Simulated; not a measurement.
# Sr2H2I2, a composed functional: a self-consistent calculation at fixed positions

Program: an electronic-structure code (development build), plane waves with its own PAW datasets. The cell is strained, with displaced atoms. It was generated, and needn't be a real material.

## Input

Lengths are in Å, energies in eV and positions fractional. Keys for the starting density, mixing and convergence are left out.

```yaml
crystal:
  lattice:
    - [4.373835, 0.001166, -0.012385]
    - [0.001166, 4.344425, 0.007883]
    - [-0.023942, 0.015239, 8.509022]
  atoms:
    - { symbol: Sr, position: [0.068164, 0.538979, 0.207337] }
    - { symbol: Sr, position: [0.511258, 0.0037, 0.785537] }
    - { symbol: H, position: [0.019658, 0.958867, 0.994146] }
    - { symbol: H, position: [0.505411, 0.477796, 0.984193] }
    - { symbol: I, position: [0.941577, 0.490838, 0.680708] }
    - { symbol: I, position: [0.530071, 0.971102, 0.308711] }
kpoints:
  mp_grid: { grid: [4, 4, 2], shift: [0.5, 0.0, 0.5] }
magnetization:
  spin_polarized: false
scf:
  occupations: { method: fermi_dirac }
  lower_state_search: "off"
hamiltonian:
  pseudopotentials: { kind: paw }
  xc: { exchange: { b88: 0.58, rpw86: 0.42 }, correlation: lyp }
basis:
  ecutwfc: 420
```

## Result

- Free energy: -22258.4582 eV per cell, -3709.7430 eV per atom (its zero depends on the PAW datasets)
- Energy extrapolated to zero smearing: -22258.4582 eV per cell
- Valence electrons: 56
- k-points at the start of the run: 16
- Spin: not polarised

Electrons near each atom are the smooth valence density's integral over a sphere (radii in Å: Sr 1.40, H 0.66, I 1.40). The spheres may overlap, only waves up to 11 Å⁻¹ are summed, and the values aren't ionic charges.

| Atom | Electrons |
|---|---|
| Sr 1 | 8.03 |
| Sr 2 | 8.02 |
| H 3 | 0.63 |
| H 4 | 0.63 |
| I 5 | 15.23 |
| I 6 | 15.24 |

Long-wave Fourier components of the smooth valence density, as its integral over the cell times exp(-iG·r), in electrons:

| h k l | d, Å | Re | Im |
|---|---|---|---|
| 0 0 1 | 8.509 | -5.94 | -0.15 |
| 1 0 0 | 4.374 | -1.22 | 4.83 |
| 0 1 0 | 4.344 | -0.04 | 3.16 |
| 0 0 2 | 4.254 | -27.0 | -1.42 |
| 1 0 -1 | 3.899 | 4.31 | -14.0 |
| 1 0 1 | 3.881 | -5.05 | 7.21 |
| 0 1 1 | 3.875 | 4.86 | -11.1 |
| 0 1 -1 | 3.864 | -3.67 | 11.0 |
| 1 1 0 | 3.083 | -26.6 | -0.60 |
| 1 -1 0 | 3.081 | -27.4 | 1.23 |
| 1 0 -2 | 3.058 | 1.46 | 16.0 |
| 0 1 2 | 3.045 | -2.28 | 17.1 |
| 1 0 2 | 3.041 | 2.29 | -21.0 |
| 0 1 -2 | 3.034 | -0.12 | -20.7 |

This state isn't known to be the ground state.
